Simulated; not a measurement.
# Cr2F12Mg2, PBE +U: a self-consistent calculation at fixed positions

Program: an electronic-structure code (development build), plane waves with its own PAW datasets. The cell matches entry 1525281 of the Crystallography Open Database, at 0.988 times its volume per atom.

## Input

Lengths are in Å, energies in eV and positions fractional. Keys for the starting density, mixing and convergence are left out.

```yaml
crystal:
  lattice:
    - [0.0, 2.92733797, 8.72634141]
    - [-2.53514061, -1.46365903, 8.72634141]
    - [2.53514061, -1.46365903, 8.72634141]
  atoms:
    - { symbol: Cr, position: [0.0, 0.0, 0.0] }
    - { symbol: Cr, position: [0.5, 0.5, 0.5] }
    - { symbol: F, position: [0.02, 0.635, 0.225] }
    - { symbol: F, position: [0.52, 0.135, 0.725] }
    - { symbol: F, position: [0.225, 0.02, 0.635] }
    - { symbol: F, position: [0.725, 0.52, 0.135] }
    - { symbol: F, position: [0.135, 0.725, 0.52] }
    - { symbol: F, position: [0.635, 0.225, 0.02] }
    - { symbol: F, position: [0.48, 0.865, 0.275] }
    - { symbol: F, position: [0.98, 0.365, 0.775] }
    - { symbol: F, position: [0.275, 0.48, 0.865] }
    - { symbol: F, position: [0.775, 0.98, 0.365] }
    - { symbol: F, position: [0.365, 0.775, 0.98] }
    - { symbol: F, position: [0.865, 0.275, 0.48] }
    - { symbol: Mg, position: [0.25, 0.25, 0.25] }
    - { symbol: Mg, position: [0.75, 0.75, 0.75] }
kpoints:
  mp_grid: { grid: [4, 4, 4], shift: [0.5, 0.5, 0.5] }
magnetization:
  spin_polarized: true
scf:
  occupations: { method: fermi_dirac }
hamiltonian:
  pseudopotentials: { kind: paw }
  xc: pbe
  hubbard: { projectors: atomic, sites: [{ species: Cr, l: d, u_eff: 1.82 }] }
basis:
  ecutwfc: 420
```

## Result

- Free energy: -20312.4374 eV per cell, -1269.5273 eV per atom (its zero depends on the PAW datasets)
- Energy extrapolated to zero smearing: -20312.3897 eV per cell
- Valence electrons: 132
- k-points at the start of the run: 12
- Spin: collinear
- Total spin moment of the cell: about 4.0 μB

Electrons near each atom are the smooth valence density's integral over a sphere (radii in Å: Cr 1.40, F 0.96, Mg 1.40). The spheres may overlap, only waves up to 11 Å⁻¹ are summed, and the values aren't ionic charges. The spin moments are the program's own, from other spheres that don't overlap.

| Atom | Electrons | Spin moment, μB |
|---|---|---|
| Cr 1 | 14.91 | 1.66 |
| Cr 2 | 14.91 | 1.66 |
| F 3 | 6.74 | 0.00 |
| F 4 | 6.74 | 0.00 |
| F 5 | 6.74 | 0.00 |
| F 6 | 6.74 | 0.00 |
| F 7 | 6.74 | 0.00 |
| F 8 | 6.74 | 0.00 |
| F 9 | 6.74 | 0.00 |
| F 10 | 6.74 | 0.00 |
| F 11 | 6.74 | 0.00 |
| F 12 | 6.74 | 0.00 |
| F 13 | 6.74 | 0.00 |
| F 14 | 6.74 | 0.00 |
| Mg 15 | 10.09 | 0.00 |
| Mg 16 | 10.09 | 0.00 |

Long-wave Fourier components of the smooth valence density, as its integral over the cell times exp(-iG·r), in electrons:

| h k l | d, Å | Re | Im |
|---|---|---|---|
| 2 2 2 | 4.363 | 10.5 | 0.00 |
| 1 1 0 | 4.163 | 8.21 | 0.00 |
| 1 0 1 | 4.163 | 8.21 | 0.00 |
| 0 1 1 | 4.163 | 8.21 | 0.00 |
| 1 2 1 | 3.646 | 49.6 | 0.00 |
| 2 1 1 | 3.646 | 49.6 | 0.00 |
| 1 1 2 | 3.646 | 49.6 | 0.00 |
| 3 3 2 | 2.624 | 18.1 | 0.00 |
| 3 2 3 | 2.624 | 18.1 | 0.00 |
| 2 3 3 | 2.624 | 18.1 | 0.00 |
| 0 1 -1 | 2.535 | 3.37 | 0.00 |
| 1 -1 0 | 2.535 | 3.37 | 0.00 |
| 1 0 -1 | 2.535 | 3.37 | 0.00 |
| 3 4 3 | 2.249 | 1.81 | 0.00 |

This state isn't known to be the ground state.
